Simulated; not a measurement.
# Ti4Fe8, a composed functional: a self-consistent calculation at fixed positions

Program: an electronic-structure code (development build), plane waves with its own PAW datasets. The cell is strained, with displaced atoms. It was generated, and needn't be a real material.

## Input

Lengths are in Å, energies in eV and positions fractional. Keys for the starting density, mixing and convergence are left out.

```yaml
crystal:
  lattice:
    - [2.386305, 4.009099, 0.052477]
    - [-2.567551, 4.113741, 0.04769]
    - [0.007802, 0.094258, 8.041586]
  atoms:
    - { symbol: Ti, position: [0.315432, 0.328884, 0.065325] }
    - { symbol: Ti, position: [0.687071, 0.663875, 0.572816] }
    - { symbol: Ti, position: [0.327642, 0.333706, 0.426792] }
    - { symbol: Ti, position: [0.658314, 0.678994, 0.931913] }
    - { symbol: Fe, position: [0.838311, 0.811142, 0.259229] }
    - { symbol: Fe, position: [0.155686, 0.655682, 0.74567] }
    - { symbol: Fe, position: [0.340722, 0.823894, 0.255917] }
    - { symbol: Fe, position: [0.167387, 0.168577, 0.753922] }
    - { symbol: Fe, position: [0.819481, 0.347172, 0.246154] }
    - { symbol: Fe, position: [0.657529, 0.164995, 0.759008] }
    - { symbol: Fe, position: [0.998431, 0.009973, 0.001546] }
    - { symbol: Fe, position: [0.004673, 0.988265, 0.500963] }
kpoints:
  mp_grid: { grid: [4, 4, 3], shift: [0.5, 0.5, 0.0] }
magnetization:
  spin_polarized: false
scf:
  occupations: { method: methfessel_paxton, width: 0.1684 }
  lower_state_search: "off"
hamiltonian:
  pseudopotentials: { kind: paw }
  xc: { exchange: r2scan, correlation: pbesol }
basis:
  ecutwfc: 500
```

## Result

- Free energy: -45946.6632 eV per cell, -3828.8886 eV per atom (its zero depends on the PAW datasets)
- Energy extrapolated to zero smearing: -45946.6628 eV per cell
- Valence electrons: 176
- k-points at the start of the run: 24
- Spin: not polarised

Electrons near each atom are the smooth valence density's integral over a sphere (radii in Å: Ti 1.40, Fe 1.40). The spheres may overlap, only waves up to 11 Å⁻¹ are summed, and the values aren't ionic charges.

| Atom | Electrons |
|---|---|
| Ti 1 | 10.80 |
| Ti 2 | 10.81 |
| Ti 3 | 10.79 |
| Ti 4 | 10.80 |
| Fe 5 | 16.13 |
| Fe 6 | 16.06 |
| Fe 7 | 16.10 |
| Fe 8 | 16.15 |
| Fe 9 | 16.06 |
| Fe 10 | 16.09 |
| Fe 11 | 16.01 |
| Fe 12 | 16.00 |

Long-wave Fourier components of the smooth valence density, as its integral over the cell times exp(-iG·r), in electrons:

| h k l | d, Å | Re | Im |
|---|---|---|---|
| 0 0 1 | 8.040 | 0.11 | 0.10 |
| 0 1 0 | 4.310 | 18.5 | 1.62 |
| 1 0 0 | 4.147 | 22.7 | 0.09 |
| 1 1 0 | 4.058 | 15.8 | 0.34 |
| 0 0 2 | 4.020 | -29.8 | 3.11 |
| 0 1 1 | 3.815 | 12.5 | -1.70 |
| 0 1 -1 | 3.782 | -10.9 | -6.63 |
| 1 0 1 | 3.708 | 8.60 | 1.15 |
| 1 0 -1 | 3.664 | -11.1 | -0.75 |
| 1 1 1 | 3.658 | -12.1 | -3.98 |
| 1 1 -1 | 3.588 | 12.2 | -0.85 |
| 0 1 2 | 2.955 | 6.25 | 1.30 |
| 0 1 -2 | 2.925 | 6.27 | -3.37 |
| 1 0 2 | 2.908 | 4.09 | -3.53 |

This state isn't known to be the ground state.
